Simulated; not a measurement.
# Ni10Ce2, PBE: a self-consistent calculation at fixed positions

Program: an electronic-structure code (development build), plane waves with its own PAW datasets. The cell matches entry 1525104 of the Crystallography Open Database, at 1.020 times its volume per atom.

## Input

Lengths are in Å, energies in eV and positions fractional. Keys for the starting density, mixing and convergence are left out.

```yaml
crystal:
  lattice:
    - [4.89285254, 0.0, 4.02301209]
    - [-2.44642627, 4.23733111, 0.0]
    - [4.89285254, 0.0, -4.02301209]
  atoms:
    - { symbol: Ni, position: [0.0, 0.0, 0.5], spin: 2.0 }
    - { symbol: Ni, position: [0.5, 0.0, 0.0], spin: 2.0 }
    - { symbol: Ni, position: [0.0, 0.5, 0.5], spin: 2.0 }
    - { symbol: Ni, position: [0.5, 0.5, 0.0], spin: 2.0 }
    - { symbol: Ni, position: [0.25, 0.5, 0.75], spin: 2.0 }
    - { symbol: Ni, position: [0.75, 0.5, 0.25], spin: 2.0 }
    - { symbol: Ce, position: [0.0, 0.0, 0.0], spin: 1.0 }
    - { symbol: Ce, position: [0.5, 0.0, 0.5], spin: 1.0 }
    - { symbol: Ni, position: [0.16665, 0.6667, 0.16665], spin: 2.0 }
    - { symbol: Ni, position: [0.66665, 0.6667, 0.66665], spin: 2.0 }
    - { symbol: Ni, position: [0.3333, 0.3333, 0.3333], spin: 2.0 }
    - { symbol: Ni, position: [0.8333, 0.3333, 0.8333], spin: 2.0 }
kpoints:
  mp_grid: { grid: [3, 4, 3], shift: [0.0, 0.5, 0.0] }
magnetization:
  spin_polarized: true
scf:
  occupations: { method: fermi_dirac }
hamiltonian:
  pseudopotentials: { kind: paw }
  xc: pbe
basis:
  ecutwfc: 420
```

## Result

- Free energy: -71552.6979 eV per cell, -5962.7248 eV per atom (its zero depends on the PAW datasets)
- Energy extrapolated to zero smearing: -71552.4297 eV per cell
- Valence electrons: 204
- k-points at the start of the run: 12
- Spin: collinear

Electrons near each atom are the smooth valence density's integral over a sphere (radii in Å: Ni 1.38, Ce 1.40). The spheres may overlap, only waves up to 11 Å⁻¹ are summed, and the values aren't ionic charges. The spin moments are the program's own, from other spheres that don't overlap.

| Atom | Electrons | Spin moment, μB |
|---|---|---|
| Ni 1 | 17.90 | 0.10 |
| Ni 2 | 17.90 | 0.10 |
| Ni 3 | 17.90 | 0.10 |
| Ni 4 | 17.90 | 0.10 |
| Ni 5 | 17.90 | 0.09 |
| Ni 6 | 17.90 | 0.09 |
| Ce 7 | 9.42 | -0.08 |
| Ce 8 | 9.42 | -0.08 |
| Ni 9 | 17.94 | 0.07 |
| Ni 10 | 17.94 | 0.07 |
| Ni 11 | 17.94 | 0.07 |
| Ni 12 | 17.94 | 0.07 |

Long-wave Fourier components of the smooth valence density, as its integral over the cell times exp(-iG·r), in electrons:

| h k l | d, Å | Re | Im |
|---|---|---|---|
| 1 0 1 | 4.237 | -47.7 | -0.01 |
| 1 -1 1 | 4.237 | -47.7 | -0.01 |
| 0 1 0 | 4.237 | -47.7 | 0.00 |
| 1 0 -1 | 4.023 | -16.8 | 0.00 |
| 0 0 2 | 2.917 | 8.67 | -0.01 |
| 0 1 -2 | 2.917 | 8.67 | 0.01 |
| 2 0 0 | 2.917 | 8.67 | -0.01 |
| 2 -1 0 | 2.917 | 8.67 | -0.01 |
| 1 1 -1 | 2.917 | 8.69 | 0.00 |
| 1 -1 -1 | 2.917 | 8.69 | 0.00 |
| 2 -1 2 | 2.446 | 30.0 | 0.03 |
| 1 1 1 | 2.446 | 30.0 | 0.02 |
| 1 -2 1 | 2.446 | 30.0 | 0.02 |
| 2 0 2 | 2.119 | 47.4 | -0.01 |

This state isn't known to be the ground state. An open f shell has many self-consistent states, and a run often ends in a higher one.
